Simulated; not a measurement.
# Li2GeTl, a composed functional: a self-consistent calculation at fixed positions

Program: an electronic-structure code (development build), plane waves with its own PAW datasets. The cell is a known structure type with other elements put in, then strained and with its atoms displaced. It was generated, and needn't be a real material.

## Input

Lengths are in Å, energies in eV and positions fractional. Keys for the starting density, mixing and convergence are left out.

```yaml
crystal:
  lattice:
    - [0.000392, 3.413644, 3.413041]
    - [3.413944, -4.6e-05, 3.413479]
    - [3.414297, 3.414435, -0.000399]
  atoms:
    - { symbol: Li, position: [0.254011, 0.230375, 0.282874] }
    - { symbol: Li, position: [0.733033, 0.764598, 0.757661] }
    - { symbol: Ge, position: [0.983251, 0.990563, 0.98738] }
    - { symbol: Tl, position: [0.494566, 0.538777, 0.49431] }
kpoints:
  mp_grid: { grid: [5, 5, 5], shift: [0.0, 0.0, 0.0] }
magnetization:
  spin_polarized: false
scf:
  occupations: { method: tetrahedron }
  lower_state_search: "off"
hamiltonian:
  pseudopotentials: { kind: paw }
  xc: { exchange: r2scan, correlation: pbe }
basis:
  ecutwfc: 500
```

## Result

- Free energy: -16169.9728 eV per cell, -4042.4932 eV per atom (its zero depends on the PAW datasets)
- Valence electrons: 33
- k-points at the start of the run: 63
- Spin: not polarised

Electrons near each atom are the smooth valence density's integral over a sphere (radii in Å: Li 1.40, Ge 1.40, Tl 1.40). The spheres may overlap, only waves up to 11 Å⁻¹ are summed, and the values aren't ionic charges.

| Atom | Electrons |
|---|---|
| Li 1 | 2.61 |
| Li 2 | 2.59 |
| Ge 3 | 12.73 |
| Tl 4 | 11.26 |

Long-wave Fourier components of the smooth valence density, as its integral over the cell times exp(-iG·r), in electrons:

| h k l | d, Å | Re | Im |
|---|---|---|---|
| 0 0 1 | 3.942 | 1.96 | 0.61 |
| 0 1 0 | 3.942 | 3.03 | 2.78 |
| 1 1 1 | 3.942 | 2.28 | 4.18 |
| 1 0 0 | 3.941 | 1.98 | 0.85 |
| 1 0 1 | 3.414 | 14.2 | 2.82 |
| 0 1 1 | 3.414 | 14.1 | 0.27 |
| 1 1 0 | 3.413 | 14.0 | -0.15 |
| 1 1 2 | 2.414 | 16.2 | 1.27 |
| 0 1 -1 | 2.414 | 16.5 | -1.17 |
| 1 2 1 | 2.414 | 16.0 | 0.17 |
| 1 0 -1 | 2.414 | 16.7 | 0.75 |
| 1 -1 0 | 2.414 | 16.5 | 1.91 |
| 2 1 1 | 2.414 | 16.2 | 2.00 |
| 1 0 2 | 2.059 | 3.76 | 1.35 |

This state isn't known to be the ground state.
